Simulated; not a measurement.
# Al2V4O8, PBE +U: a self-consistent calculation at fixed positions

Program: an electronic-structure code (development build), plane waves with its own PAW datasets. The cell is a known structure type with other elements put in, at an estimated volume. It was generated, and needn't be a real material.

## Input

Lengths are in Å, energies in eV and positions fractional. Keys for the starting density, mixing and convergence are left out.

```yaml
crystal:
  lattice:
    - [0.0, 4.22368048, 4.22368048]
    - [4.22368048, 0.0, 4.22368048]
    - [4.22368048, 4.22368048, 0.0]
  atoms:
    - { symbol: Al, position: [0.0, 0.0, 0.0] }
    - { symbol: Al, position: [0.25, 0.25, 0.25] }
    - { symbol: V, position: [0.625, 0.625, 0.625], spin: 2.0 }
    - { symbol: V, position: [0.125, 0.625, 0.625], spin: -2.0 }
    - { symbol: V, position: [0.625, 0.625, 0.125], spin: 2.0 }
    - { symbol: V, position: [0.625, 0.125, 0.625], spin: -2.0 }
    - { symbol: O, position: [0.3883, 0.3883, 0.3883] }
    - { symbol: O, position: [0.4149, 0.8617, 0.8617] }
    - { symbol: O, position: [0.3883, 0.3883, 0.8351] }
    - { symbol: O, position: [0.8617, 0.4149, 0.8617] }
    - { symbol: O, position: [0.8351, 0.3883, 0.3883] }
    - { symbol: O, position: [0.8617, 0.8617, 0.8617] }
    - { symbol: O, position: [0.3883, 0.8351, 0.3883] }
    - { symbol: O, position: [0.8617, 0.8617, 0.4149] }
kpoints:
  mp_grid: { grid: [4, 4, 4], shift: [0.0, 0.0, 0.0] }
magnetization:
  spin_polarized: true
scf:
  occupations: { method: fermi_dirac }
hamiltonian:
  pseudopotentials: { kind: paw }
  xc: pbe
  hubbard:
    projectors: all-electron-ortho-atomic
    sites: [{ species: V, l: d, u_eff: 4.88 }]
basis:
  ecutwfc: 420
```

## Result

- Free energy: -17263.2076 eV per cell, -1233.0863 eV per atom (its zero depends on the PAW datasets)
- Energy extrapolated to zero smearing: -17263.2065 eV per cell
- Valence electrons: 106
- k-points at the start of the run: 36 (the crystal's symmetry wasn't imposed)
- Spin: collinear
- Total spin moment of the cell: about 0.0 μB

Electrons near each atom are the smooth valence density's integral over a sphere (radii in Å: Al 1.40, V 1.40, O 0.95). The spheres may overlap, only waves up to 11 Å⁻¹ are summed, and the values aren't ionic charges. The spin moments are the program's own, from other spheres that don't overlap.

| Atom | Electrons | Spin moment, μB |
|---|---|---|
| Al 1 | 2.29 | 0.00 |
| Al 2 | 2.29 | 0.00 |
| V 3 | 12.85 | 1.56 |
| V 4 | 13.09 | -2.07 |
| V 5 | 13.09 | 2.07 |
| V 6 | 12.85 | -1.56 |
| O 7 | 5.80 | 0.01 |
| O 8 | 5.80 | -0.01 |
| O 9 | 5.80 | 0.01 |
| O 10 | 5.80 | -0.01 |
| O 11 | 5.80 | -0.01 |
| O 12 | 5.80 | 0.01 |
| O 13 | 5.80 | -0.01 |
| O 14 | 5.80 | 0.01 |

Long-wave Fourier components of the smooth valence density, as its integral over the cell times exp(-iG·r), in electrons:

| h k l | d, Å | Re | Im |
|---|---|---|---|
| 0 0 1 | 4.877 | -17.4 | 17.4 |
| 0 1 0 | 4.877 | -17.6 | 17.6 |
| 1 0 0 | 4.877 | -17.4 | 17.4 |
| 1 1 1 | 4.877 | -17.6 | -17.6 |
| 1 0 1 | 4.224 | 0.00 | 0.46 |
| 0 1 -1 | 2.987 | 1.68 | 0.00 |
| 1 0 -1 | 2.987 | 1.36 | 0.00 |
| 1 1 2 | 2.987 | 1.60 | 0.00 |
| 1 2 1 | 2.987 | 2.14 | 0.00 |
| 1 -1 0 | 2.987 | 1.60 | 0.00 |
| 2 1 1 | 2.987 | 1.68 | 0.00 |
| 0 1 2 | 2.547 | 9.77 | 9.77 |
| 0 2 1 | 2.547 | 9.49 | 9.49 |
| 1 0 2 | 2.547 | 9.57 | 9.57 |

This state isn't known to be the ground state.
